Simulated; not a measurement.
# Au2Sn2Ca2, a composed functional: a self-consistent calculation at fixed positions

Program: an electronic-structure code (development build), plane waves with its own PAW datasets. The cell is a crystal's, with a point defect. It was generated, and needn't be a real material.

## Input

Lengths are in Å, energies in eV and positions fractional. Keys for the starting density, mixing and convergence are left out.

```yaml
crystal:
  lattice:
    - [-2.394677, 3.663194, 4.141227]
    - [4.683425, 0.023931, -0.083204]
    - [2.432406, 3.490998, -3.962143]
  atoms:
    - { symbol: Au, position: [0.870645, 0.694015, 0.494445] }
    - { symbol: Sn, position: [0.434069, 0.70727, 0.084463] }
    - { symbol: Sn, position: [0.244711, 0.07804, 0.233982] }
    - { symbol: Au, position: [0.670165, 0.015276, 0.65633] }
    - { symbol: Ca, position: [0.336612, 0.272144, 0.732029] }
    - { symbol: Ca, position: [0.873587, 0.315821, 0.179425] }
kpoints:
  mp_grid: { grid: [4, 5, 4], shift: [0.0, 0.5, 0.0] }
magnetization:
  spin_polarized: false
scf:
  occupations: { method: fermi_dirac }
  lower_state_search: "off"
hamiltonian:
  pseudopotentials: { kind: paw }
  xc: { exchange: rpbe, correlation: lyp }
basis:
  ecutwfc: 420
```

## Result

- Free energy: -42000.8208 eV per cell, -7000.1368 eV per atom (its zero depends on the PAW datasets)
- Energy extrapolated to zero smearing: -42000.7798 eV per cell
- Valence electrons: 86
- k-points at the start of the run: 42
- Spin: not polarised

Electrons near each atom are the smooth valence density's integral over a sphere (radii in Å: Au 1.40, Sn 1.40, Ca 1.40). The spheres may overlap, only waves up to 11 Å⁻¹ are summed, and the values aren't ionic charges.

| Atom | Electrons |
|---|---|
| Au 1 | 18.00 |
| Sn 2 | 12.59 |
| Sn 3 | 12.65 |
| Au 4 | 17.96 |
| Ca 5 | 8.65 |
| Ca 6 | 8.67 |

Long-wave Fourier components of the smooth valence density, as its integral over the cell times exp(-iG·r), in electrons:

| h k l | d, Å | Re | Im |
|---|---|---|---|
| 1 0 0 | 5.470 | -5.40 | 8.70 |
| 0 0 1 | 5.205 | -11.5 | -3.61 |
| 1 -1 -1 | 4.106 | 2.92 | 14.7 |
| 1 0 -1 | 4.004 | 0.38 | -9.53 |
| 0 1 0 | 3.979 | 11.9 | 3.88 |
| 0 1 1 | 3.937 | -2.58 | -0.62 |
| 1 -1 0 | 3.895 | 1.77 | -0.01 |
| 1 0 1 | 3.574 | -21.8 | -27.1 |
| 2 -1 -1 | 2.875 | -8.37 | 2.21 |
| 1 -1 -2 | 2.812 | -14.0 | -11.3 |
| 1 1 0 | 2.803 | -15.2 | 0.08 |
| 2 0 0 | 2.735 | -11.3 | 16.5 |
| 2 -1 0 | 2.716 | -5.90 | -28.0 |
| 0 1 -1 | 2.716 | -6.14 | -9.61 |

This state isn't known to be the ground state.
